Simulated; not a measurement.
# RbK3F2, BLYP: a self-consistent calculation at fixed positions

Program: an electronic-structure code (development build), plane waves with its own PAW datasets. The system is an isolated atom, molecule or cluster in a periodic box.

## Input

Lengths are in Å, energies in eV and positions fractional. Keys for the starting density, mixing and convergence are left out.

```yaml
crystal:
  lattice:
    - [14.415513, 0.0, 0.0]
    - [0.0, 14.415513, 0.0]
    - [0.0, 0.0, 14.415513]
  atoms:
    - { symbol: Rb, position: [0.5, 0.5, 0.5] }
    - { symbol: K, position: [0.348114245, 0.651885755, 0.651885755] }
    - { symbol: K, position: [0.651885755, 0.348114245, 0.651885755] }
    - { symbol: F, position: [0.651885755, 0.515796119, 0.651885755] }
    - { symbol: K, position: [0.651885755, 0.651885755, 0.348114245] }
    - { symbol: F, position: [0.348114245, 0.651885755, 0.484203881] }
kpoints:
  mp_grid: { grid: [1, 1, 1], shift: [0.0, 0.0, 0.0] }
magnetization:
  spin_polarized: false
scf:
  occupations: { method: fermi_dirac }
  lower_state_search: "off"
hamiltonian:
  pseudopotentials: { kind: paw }
  xc: blyp
basis:
  ecutwfc: 420
```

## Result

- Free energy: -9533.6729 eV per cell, -1588.9455 eV per atom (its zero depends on the PAW datasets)
- Energy extrapolated to zero smearing: -9533.6134 eV per cell
- Valence electrons: 50
- k-points at the start of the run: 1
- Spin: not polarised

Electrons near each atom are the smooth valence density's integral over a sphere (radii in Å: Rb 1.40, K 1.40, F 0.96). The spheres may overlap, only waves up to 11 Å⁻¹ are summed, and the values aren't ionic charges.

| Atom | Electrons |
|---|---|
| Rb 1 | 7.42 |
| K 2 | 7.82 |
| K 3 | 7.82 |
| F 4 | 6.62 |
| K 5 | 7.79 |
| F 6 | 6.62 |

Long-wave Fourier components of the smooth valence density, as its integral over the cell times exp(-iG·r), in electrons:

| h k l | d, Å | Re | Im |
|---|---|---|---|
| 0 0 1 | 14.415 | -34.8 | 11.9 |
| 0 1 0 | 14.415 | -34.8 | 13.6 |
| 1 0 0 | 14.415 | -31.7 | 7.06 |
| 0 1 1 | 10.193 | 30.2 | -19.4 |
| 0 1 -1 | 10.193 | 19.2 | -0.92 |
| 1 0 1 | 10.193 | 22.9 | -8.20 |
| 1 0 -1 | 10.193 | 23.0 | 5.38 |
| 1 1 0 | 10.193 | 32.5 | -14.1 |
| 1 -1 0 | 10.193 | 13.4 | 1.17 |
| 1 1 1 | 8.323 | -25.7 | 25.0 |
| 1 1 -1 | 8.323 | -23.6 | -9.07 |
| 1 -1 1 | 8.323 | -4.48 | -9.98 |
| 1 -1 -1 | 8.323 | -14.9 | 2.93 |
| 0 0 2 | 7.208 | 4.53 | -12.4 |

This state isn't known to be the ground state.
